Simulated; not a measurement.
# PdY, a composed functional: a self-consistent calculation at fixed positions

Program: an electronic-structure code (development build), plane waves with its own PAW datasets. The cell is a known structure type with other elements put in, then strained and with its atoms displaced. It was generated, and needn't be a real material.

## Input

Lengths are in Å, energies in eV and positions fractional. Keys for the starting density, mixing and convergence are left out.

```yaml
crystal:
  lattice:
    - [3.415001, -0.015342, -0.033682]
    - [-0.015342, 3.373642, -0.002729]
    - [-0.033682, -0.002729, 3.491057]
  atoms:
    - { symbol: Pd, position: [0.012443, 0.995949, 0.02028] }
    - { symbol: "Y", position: [0.516519, 0.504089, 0.511062] }
kpoints:
  mp_grid: { grid: [5, 5, 5], shift: [0.0, 0.0, 0.0] }
magnetization:
  spin_polarized: false
scf:
  occupations: { method: fermi_dirac }
  lower_state_search: "off"
hamiltonian:
  pseudopotentials: { kind: paw }
  xc: { exchange: { rpbe: 0.74, slater: 0.26 }, correlation: pbesol }
basis:
  ecutwfc: 420
```

## Result

- Free energy: -10764.8823 eV per cell, -5382.4412 eV per atom (its zero depends on the PAW datasets)
- Energy extrapolated to zero smearing: -10764.8492 eV per cell
- Valence electrons: 29
- k-points at the start of the run: 63
- Spin: not polarised

Electrons near each atom are the smooth valence density's integral over a sphere (radii in Å: Pd 1.40, Y 1.40). The spheres may overlap, only waves up to 11 Å⁻¹ are summed, and the values aren't ionic charges.

| Atom | Electrons |
|---|---|
| Pd 1 | 17.39 |
| Y 2 | 9.00 |

Long-wave Fourier components of the smooth valence density, as its integral over the cell times exp(-iG·r), in electrons:

| h k l | d, Å | Re | Im |
|---|---|---|---|
| 0 0 1 | 3.491 | 6.75 | -1.23 |
| 1 0 0 | 3.414 | 6.80 | -0.38 |
| 0 1 0 | 3.373 | 6.79 | 0.48 |
| 1 0 -1 | 2.465 | 13.7 | 0.34 |
| 0 1 -1 | 2.428 | 13.3 | 1.62 |
| 0 1 1 | 2.424 | 13.4 | -1.34 |
| 1 0 1 | 2.417 | 13.1 | -2.61 |
| 1 -1 0 | 2.411 | 13.3 | -1.28 |
| 1 1 0 | 2.389 | 13.2 | -0.99 |
| 1 -1 -1 | 1.995 | 4.40 | 0.20 |
| 1 1 -1 | 1.985 | 4.36 | 0.71 |
| 1 -1 1 | 1.972 | 4.18 | -1.22 |
| 1 1 1 | 1.958 | 4.24 | -0.72 |
| 0 0 2 | 1.745 | 7.65 | -1.75 |

This state isn't known to be the ground state.
